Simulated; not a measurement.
# Fe2K2S4, a composed functional: a self-consistent calculation at fixed positions

Program: an electronic-structure code (development build), plane waves with its own PAW datasets. The cell matches entry 1008695 of the Crystallography Open Database, at 1.016 times its volume per atom.

## Input

Lengths are in Å, energies in eV and positions fractional. Keys for the starting density, mixing and convergence are left out.

```yaml
crystal:
  lattice:
    - [3.5604254, 5.6955746, 0.0]
    - [3.5604254, -5.6955746, 0.0]
    - [2.14014647, 0.0, -4.99333323]
  atoms:
    - { symbol: Fe, position: [0.002, 0.998, 0.75] }
    - { symbol: Fe, position: [0.998, 0.002, 0.25] }
    - { symbol: K, position: [0.359, 0.641, 0.75] }
    - { symbol: K, position: [0.641, 0.359, 0.25] }
    - { symbol: S, position: [0.295, 0.077, 0.877] }
    - { symbol: S, position: [0.923, 0.705, 0.623] }
    - { symbol: S, position: [0.705, 0.923, 0.123] }
    - { symbol: S, position: [0.077, 0.295, 0.377] }
kpoints:
  mp_grid: { grid: [3, 3, 4], shift: [0.0, 0.0, 0.0] }
magnetization:
  spin_polarized: false
scf:
  occupations: { method: fermi_dirac, width: 0.1289 }
  lower_state_search: "off"
hamiltonian:
  pseudopotentials: { kind: paw }
  xc: { exchange: pbe, correlation: lda }
basis:
  ecutwfc: 420
```

## Result

- Free energy: -15815.1153 eV per cell, -1976.8894 eV per atom (its zero depends on the PAW datasets)
- Energy extrapolated to zero smearing: -15814.8876 eV per cell
- Valence electrons: 74
- k-points at the start of the run: 14
- Spin: not polarised

Electrons near each atom are the smooth valence density's integral over a sphere (radii in Å: Fe 1.40, K 1.40, S 1.32). The spheres may overlap, only waves up to 11 Å⁻¹ are summed, and the values aren't ionic charges.

| Atom | Electrons |
|---|---|
| Fe 1 | 16.17 |
| Fe 2 | 16.17 |
| K 3 | 7.82 |
| K 4 | 7.82 |
| S 5 | 5.43 |
| S 6 | 5.43 |
| S 7 | 5.43 |
| S 8 | 5.43 |

Long-wave Fourier components of the smooth valence density, as its integral over the cell times exp(-iG·r), in electrons:

| h k l | d, Å | Re | Im |
|---|---|---|---|
| 1 -1 0 | 5.696 | 29.7 | 0.00 |
| 0 1 0 | 5.675 | 25.3 | 0.00 |
| 1 0 0 | 5.675 | 25.3 | 0.00 |
| 0 1 1 | 4.610 | -6.45 | 0.00 |
| 1 0 1 | 4.610 | 6.45 | 0.00 |
| 1 -1 1 | 3.755 | -1.13 | 0.00 |
| 1 -1 -1 | 3.755 | 1.13 | 0.00 |
| 1 -2 0 | 3.284 | 31.2 | 0.00 |
| 2 -1 0 | 3.284 | 31.2 | 0.00 |
| 1 1 0 | 3.272 | 26.4 | 0.00 |
| 0 1 -1 | 3.240 | 15.8 | 0.00 |
| 1 0 -1 | 3.240 | -15.8 | 0.00 |
| 1 -2 -1 | 3.033 | -2.01 | 0.00 |
| 2 -1 1 | 3.033 | 2.01 | 0.00 |

This state isn't known to be the ground state.
